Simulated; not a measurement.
# Ca3NP, HSE06: a self-consistent calculation at fixed positions

Program: an electronic-structure code (development build), plane waves with its own PAW datasets. The cell is strained, with displaced atoms. It was generated, and needn't be a real material.

## Input

Lengths are in Å, energies in eV and positions fractional. Keys for the starting density, mixing and convergence are left out.

```yaml
crystal:
  lattice:
    - [4.632553, 0.00193, 0.003343]
    - [0.00193, 4.626105, 0.002925]
    - [0.003343, 0.002925, 4.624304]
  atoms:
    - { symbol: Ca, position: [0.993484, 0.522754, 0.520326] }
    - { symbol: Ca, position: [0.480431, 0.983295, 0.492695] }
    - { symbol: Ca, position: [0.484662, 0.521966, 0.993081] }
    - { symbol: "N", position: [0.486187, 0.462554, 0.550719] }
    - { symbol: P, position: [0.018981, 0.013237, 0.977719] }
kpoints:
  mp_grid: { grid: [2, 2, 2], shift: [0, 0, 0] }
magnetization:
  spin_polarized: false
scf:
  occupations: { method: fermi_dirac }
hamiltonian:
  pseudopotentials: { kind: paw }
  xc: hse06
basis:
  ecutwfc: 420
```

## Result

The hybrid ran on the mesh above. Its free energy and density were then corrected to a 4×4×4 mesh, by adding the change that a PBE run showed between the two meshes.

- Free energy: -6597.5882 eV per cell, -1319.5176 eV per atom (its zero depends on the PAW datasets)
- Valence electrons: 40
- k-points at the start of the run: 8
- Spin: not polarised

Electrons near each atom are the smooth valence density's integral over a sphere (radii in Å: Ca 1.40, N 1.02, P 1.39). The spheres may overlap, only waves up to 11 Å⁻¹ are summed, and the values aren't ionic charges.

| Atom | Electrons |
|---|---|
| Ca 1 | 8.61 |
| Ca 2 | 8.63 |
| Ca 3 | 8.75 |
| N 4 | 4.95 |
| P 5 | 4.37 |

Long-wave Fourier components of the smooth valence density, as its integral over the cell times exp(-iG·r), in electrons:

| h k l | d, Å | Re | Im |
|---|---|---|---|
| 1 0 0 | 4.633 | -8.56 | -2.17 |
| 0 1 0 | 4.626 | -8.39 | 1.50 |
| 0 0 1 | 4.624 | -8.32 | 2.89 |
| 1 0 1 | 3.275 | 0.00 | -0.16 |
| 1 1 0 | 3.275 | 0.10 | -0.20 |
| 0 1 1 | 3.273 | -0.04 | -2.13 |
| 1 -1 0 | 3.272 | 0.04 | -0.48 |
| 1 0 -1 | 3.270 | -0.20 | 0.11 |
| 0 1 -1 | 3.268 | -0.41 | 2.23 |
| 1 1 1 | 2.675 | 13.0 | 0.14 |
| 1 -1 1 | 2.671 | 13.4 | 3.57 |
| 1 -1 -1 | 2.671 | 13.0 | 1.61 |
| 1 1 -1 | 2.670 | 13.8 | -1.72 |
| 2 0 0 | 2.316 | 16.2 | 2.57 |

This state isn't known to be the ground state.
